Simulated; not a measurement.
# Mn2P2CuLi, PBE: a self-consistent calculation at fixed positions

Program: an electronic-structure code (development build), plane waves with its own PAW datasets. The cell is a crystal's, with a point defect. It was generated, and needn't be a real material.

## Input

Lengths are in Å, energies in eV and positions fractional. Keys for the starting density, mixing and convergence are left out.

```yaml
crystal:
  lattice:
    - [4.105717, 0.07754, -0.02508]
    - [0.07754, 4.099446, 0.009166]
    - [-0.036148, 0.013211, 6.033961]
  atoms:
    - { symbol: Mn, position: [0.040735, 0.034924, 0.007656] }
    - { symbol: Mn, position: [0.536231, 0.490755, 0.040774] }
    - { symbol: P, position: [0.981416, 0.465036, 0.738081] }
    - { symbol: P, position: [0.524875, 0.958516, 0.292612] }
    - { symbol: Cu, position: [0.969145, 0.987977, 0.518263] }
    - { symbol: Li, position: [0.471074, 0.553356, 0.497394] }
kpoints:
  mp_grid: { grid: [5, 5, 3], shift: [0.5, 0.0, 0.0] }
magnetization:
  spin_polarized: false
scf:
  occupations: { method: fermi_dirac }
  lower_state_search: "off"
hamiltonian:
  pseudopotentials: { kind: paw }
  xc: pbe
basis:
  ecutwfc: 420
```

## Result

- Free energy: -16137.0809 eV per cell, -2689.5135 eV per atom (its zero depends on the PAW datasets)
- Energy extrapolated to zero smearing: -16136.9156 eV per cell
- Valence electrons: 62
- k-points at the start of the run: 38
- Spin: not polarised

Electrons near each atom are the smooth valence density's integral over a sphere (radii in Å: Mn 1.40, P 1.39, Cu 1.40, Li 1.40). The spheres may overlap, only waves up to 11 Å⁻¹ are summed, and the values aren't ionic charges.

| Atom | Electrons |
|---|---|
| Mn 1 | 14.18 |
| Mn 2 | 14.18 |
| P 3 | 4.50 |
| P 4 | 4.63 |
| Cu 5 | 18.57 |
| Li 6 | 3.17 |

Long-wave Fourier components of the smooth valence density, as its integral over the cell times exp(-iG·r), in electrons:

| h k l | d, Å | Re | Im |
|---|---|---|---|
| 0 0 1 | 6.034 | 5.22 | -1.98 |
| 1 0 0 | 4.103 | 13.7 | 3.23 |
| 0 1 0 | 4.097 | 13.8 | -1.28 |
| 1 0 -1 | 3.413 | -12.5 | -11.4 |
| 0 1 1 | 3.397 | -12.9 | -5.16 |
| 0 1 -1 | 3.382 | -14.2 | -4.91 |
| 1 0 1 | 3.374 | -12.0 | 5.19 |
| 0 0 2 | 3.017 | 32.1 | -8.68 |
| 1 1 0 | 2.956 | 31.6 | -3.69 |
| 1 -1 0 | 2.846 | 32.2 | 0.27 |
| 1 1 -1 | 2.660 | 3.97 | -7.95 |
| 1 1 1 | 2.649 | 2.40 | -10.5 |
| 1 -1 -1 | 2.586 | 4.11 | -4.13 |
| 1 -1 1 | 2.562 | 3.05 | -6.77 |

This state isn't known to be the ground state.
